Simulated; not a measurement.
# V2Te2, r2SCAN: a self-consistent calculation at fixed positions

Program: an electronic-structure code (development build), plane waves with its own PAW datasets. The cell is a known structure type with other elements put in, at an estimated volume. It was generated, and needn't be a real material.

## Input

Lengths are in Å, energies in eV and positions fractional. Keys for the starting density, mixing and convergence are left out.

```yaml
crystal:
  lattice:
    - [5.88752241, 2.9437612, 2.9437612]
    - [2.9437612, 5.88752241, 2.9437612]
    - [2.9437612, 2.9437612, 5.88752241]
  atoms:
    - { symbol: V, position: [0.0, 0.0, 0.0], spin: 3.0 }
    - { symbol: V, position: [0.5, 0.5, 0.5], spin: -3.0 }
    - { symbol: Te, position: [0.25, 0.25, 0.25] }
    - { symbol: Te, position: [0.75, 0.75, 0.75] }
kpoints:
  mp_grid: { grid: [5, 5, 5], shift: [0.0, 0.0, 0.0] }
magnetization:
  spin_polarized: true
scf:
  occupations: { method: fermi_dirac, width: 0.0173 }
hamiltonian:
  pseudopotentials: { kind: paw }
  xc: r2scan
basis:
  ecutwfc: 500
```

## Result

- Free energy: -19825.6774 eV per cell, -4956.4194 eV per atom (its zero depends on the PAW datasets)
- Energy extrapolated to zero smearing: -19825.6774 eV per cell
- Valence electrons: 58
- k-points at the start of the run: 19
- Spin: collinear
- Total spin moment of the cell: about 0.0 μB

Electrons near each atom are the smooth valence density's integral over a sphere (radii in Å: V 1.40, Te 1.40). The spheres may overlap, only waves up to 11 Å⁻¹ are summed, and the values aren't ionic charges. The spin moments are the program's own, from other spheres that don't overlap.

| Atom | Electrons | Spin moment, μB |
|---|---|---|
| V 1 | 11.71 | 2.77 |
| V 2 | 11.71 | -2.77 |
| Te 3 | 14.24 | 0.00 |
| Te 4 | 14.24 | 0.00 |

Long-wave Fourier components of the smooth valence density, as the integral over the cell of the density times exp(-iG·r), in electrons:

| h k l | d, Å | Re | Im |
|---|---|---|---|
| 0 1 1 | 3.399 | -2.81 | 0.00 |
| 1 0 1 | 3.399 | -2.81 | 0.00 |
| 1 1 0 | 3.399 | -2.81 | 0.00 |
| 2 2 2 | 3.399 | -2.77 | 0.00 |
| 1 2 1 | 2.944 | 34.9 | 0.00 |
| 1 1 2 | 2.944 | 34.9 | 0.00 |
| 2 1 1 | 2.944 | 34.9 | 0.00 |
| 0 1 -1 | 2.082 | 24.7 | 0.00 |
| 1 -1 0 | 2.082 | 24.7 | 0.00 |
| 1 0 -1 | 2.082 | 24.7 | 0.00 |
| 2 3 3 | 2.082 | 24.8 | 0.00 |
| 3 2 3 | 2.082 | 24.8 | 0.00 |
| 3 3 2 | 2.082 | 24.8 | 0.00 |
| 0 2 0 | 1.775 | 0.02 | 0.00 |

This state isn't known to be the ground state.
